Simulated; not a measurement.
# P6Ti8, r2SCAN: a self-consistent calculation at fixed positions

Program: an electronic-structure code (development build), plane waves with its own PAW datasets. The cell matches entry 1539452 of the Crystallography Open Database, at 0.976 times its volume per atom.

## Input

Lengths are in Å, energies in eV and positions fractional. Keys for the starting density, mixing and convergence are left out.

```yaml
crystal:
  lattice:
    - [-3.68462042, 3.68462042, 3.68462042]
    - [3.68462042, -3.68462042, 3.68462042]
    - [3.68462042, 3.68462042, -3.68462042]
  atoms:
    - { symbol: P, position: [0.25, 0.625, 0.375] }
    - { symbol: P, position: [0.375, 0.25, 0.625] }
    - { symbol: P, position: [0.75, 0.875, 0.125] }
    - { symbol: P, position: [0.125, 0.75, 0.875] }
    - { symbol: P, position: [0.625, 0.375, 0.25] }
    - { symbol: P, position: [0.875, 0.125, 0.75] }
    - { symbol: Ti, position: [0.148, 0.148, 0.148] }
    - { symbol: Ti, position: [0.852, 0.5, 0.0] }
    - { symbol: Ti, position: [0.5, 0.0, 0.352] }
    - { symbol: Ti, position: [0.0, 0.852, 0.5] }
    - { symbol: Ti, position: [0.352, 0.5, 0.0] }
    - { symbol: Ti, position: [0.648, 0.648, 0.648] }
    - { symbol: Ti, position: [0.0, 0.352, 0.5] }
    - { symbol: Ti, position: [0.5, 0.0, 0.852] }
kpoints:
  mp_grid: { grid: [4, 4, 4], shift: [0.0, 0.0, 0.0] }
magnetization:
  spin_polarized: false
scf:
  occupations: { method: fermi_dirac }
  lower_state_search: "off"
hamiltonian:
  pseudopotentials: { kind: paw }
  xc: r2scan
total_charge: 2
basis:
  ecutwfc: 500
```

## Result

- Free energy: -24636.5411 eV per cell, -1759.7529 eV per atom (its zero depends on the PAW datasets)
- Energy extrapolated to zero smearing: -24636.4368 eV per cell
- Valence electrons: 124
- k-points at the start of the run: 8
- Spin: not polarised

Electrons near each atom are the smooth valence density's integral over a sphere (radii in Å: P 1.39, Ti 1.40). The spheres may overlap, only waves up to 11 Å⁻¹ are summed, and the values aren't ionic charges.

| Atom | Electrons |
|---|---|
| P 1 | 4.89 |
| P 2 | 4.89 |
| P 3 | 4.89 |
| P 4 | 4.89 |
| P 5 | 4.89 |
| P 6 | 4.89 |
| Ti 7 | 11.05 |
| Ti 8 | 11.05 |
| Ti 9 | 11.05 |
| Ti 10 | 11.05 |
| Ti 11 | 11.05 |
| Ti 12 | 11.05 |
| Ti 13 | 11.05 |
| Ti 14 | 11.05 |

Long-wave Fourier components of the smooth valence density, as its integral over the cell times exp(-iG·r), in electrons:

| h k l | d, Å | Re | Im |
|---|---|---|---|
| 1 0 1 | 3.009 | -15.1 | -8.89 |
| 1 1 0 | 3.009 | -15.1 | -8.89 |
| 2 0 -1 | 3.009 | -15.1 | 8.89 |
| 0 1 1 | 3.009 | -15.1 | -8.89 |
| 0 1 -2 | 3.009 | -15.1 | -8.89 |
| 0 2 -1 | 3.009 | 15.1 | -8.89 |
| 1 0 -2 | 3.009 | 15.1 | 8.89 |
| 1 1 -2 | 3.009 | 15.1 | 8.89 |
| 1 -2 0 | 3.009 | -15.1 | -8.89 |
| 1 -2 1 | 3.009 | 15.1 | 8.89 |
| 2 -1 0 | 3.009 | 15.1 | -8.89 |
| 2 -1 -1 | 3.009 | 15.1 | -8.89 |
| 2 0 0 | 2.605 | 15.8 | 0.00 |
| 0 0 2 | 2.605 | 15.8 | 0.00 |

This state isn't known to be the ground state.
